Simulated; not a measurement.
# Cs2N2O6, BLYP: a self-consistent calculation at fixed positions

Program: an electronic-structure code (development build), plane waves with its own PAW datasets. The cell is strained, with displaced atoms. It was generated, and needn't be a real material.

## Input

Lengths are in Å, energies in eV and positions fractional. Keys for the starting density, mixing and convergence are left out.

```yaml
crystal:
  lattice:
    - [5.888047, 0.01829, -0.02356]
    - [0.016115, 5.160693, -0.081822]
    - [-0.020093, -0.079197, 4.888633]
  atoms:
    - { symbol: Cs, position: [0.014664, 0.486873, 0.612185] }
    - { symbol: Cs, position: [0.501923, 0.00613, 0.390827] }
    - { symbol: "N", position: [0.00957, 0.038335, 0.979752] }
    - { symbol: "N", position: [0.491154, 0.470604, 0.020952] }
    - { symbol: O, position: [0.19748, 0.003577, 0.873] }
    - { symbol: O, position: [0.805126, 0.005174, 0.878925] }
    - { symbol: O, position: [0.682366, 0.506723, 0.141141] }
    - { symbol: O, position: [0.313116, 0.506586, 0.124466] }
    - { symbol: O, position: [0.004087, 0.996545, 0.224541] }
    - { symbol: O, position: [0.50973, 0.516712, 0.755134] }
kpoints:
  mp_grid: { grid: [3, 4, 4], shift: [0.5, 0.0, 0.0] }
magnetization:
  spin_polarized: false
scf:
  occupations: { method: fermi_dirac }
  lower_state_search: "off"
hamiltonian:
  pseudopotentials: { kind: paw }
  xc: blyp
basis:
  ecutwfc: 420
```

## Result

- Free energy: -15557.2450 eV per cell, -1555.7245 eV per atom (its zero depends on the PAW datasets)
- Energy extrapolated to zero smearing: -15557.2450 eV per cell
- Valence electrons: 64
- k-points at the start of the run: 26
- Spin: not polarised

Electrons near each atom are the smooth valence density's integral over a sphere (radii in Å: Cs 1.40, N 1.02, O 0.95). The spheres may overlap, only waves up to 11 Å⁻¹ are summed, and the values aren't ionic charges.

| Atom | Electrons |
|---|---|
| Cs 1 | 6.73 |
| Cs 2 | 6.74 |
| N 3 | 6.75 |
| N 4 | 6.71 |
| O 5 | 6.02 |
| O 6 | 5.87 |
| O 7 | 5.93 |
| O 8 | 6.15 |
| O 9 | 6.07 |
| O 10 | 5.84 |

Long-wave Fourier components of the smooth valence density, as the integral over the cell of the density times exp(-iG·r), in electrons:

| h k l | d, Å | Re | Im |
|---|---|---|---|
| 1 0 0 | 5.888 | -0.81 | -0.82 |
| 0 1 0 | 5.159 | 0.01 | -1.60 |
| 0 0 1 | 4.887 | 14.8 | -0.22 |
| 1 1 0 | 3.892 | 15.1 | -1.03 |
| 1 -1 0 | 3.869 | 15.3 | 1.09 |
| 1 0 -1 | 3.775 | 0.11 | -2.20 |
| 1 0 1 | 3.746 | 0.69 | 1.41 |
| 0 1 -1 | 3.606 | 0.70 | -0.77 |
| 0 1 1 | 3.492 | 1.13 | -0.84 |
| 1 1 -1 | 3.089 | 15.1 | 0.52 |
| 1 -1 1 | 3.061 | 14.8 | -0.19 |
| 1 -1 -1 | 3.006 | 16.4 | 0.93 |
| 1 1 1 | 3.002 | 16.2 | -0.64 |
| 2 0 0 | 2.944 | 7.03 | -1.44 |

This state isn't known to be the ground state.
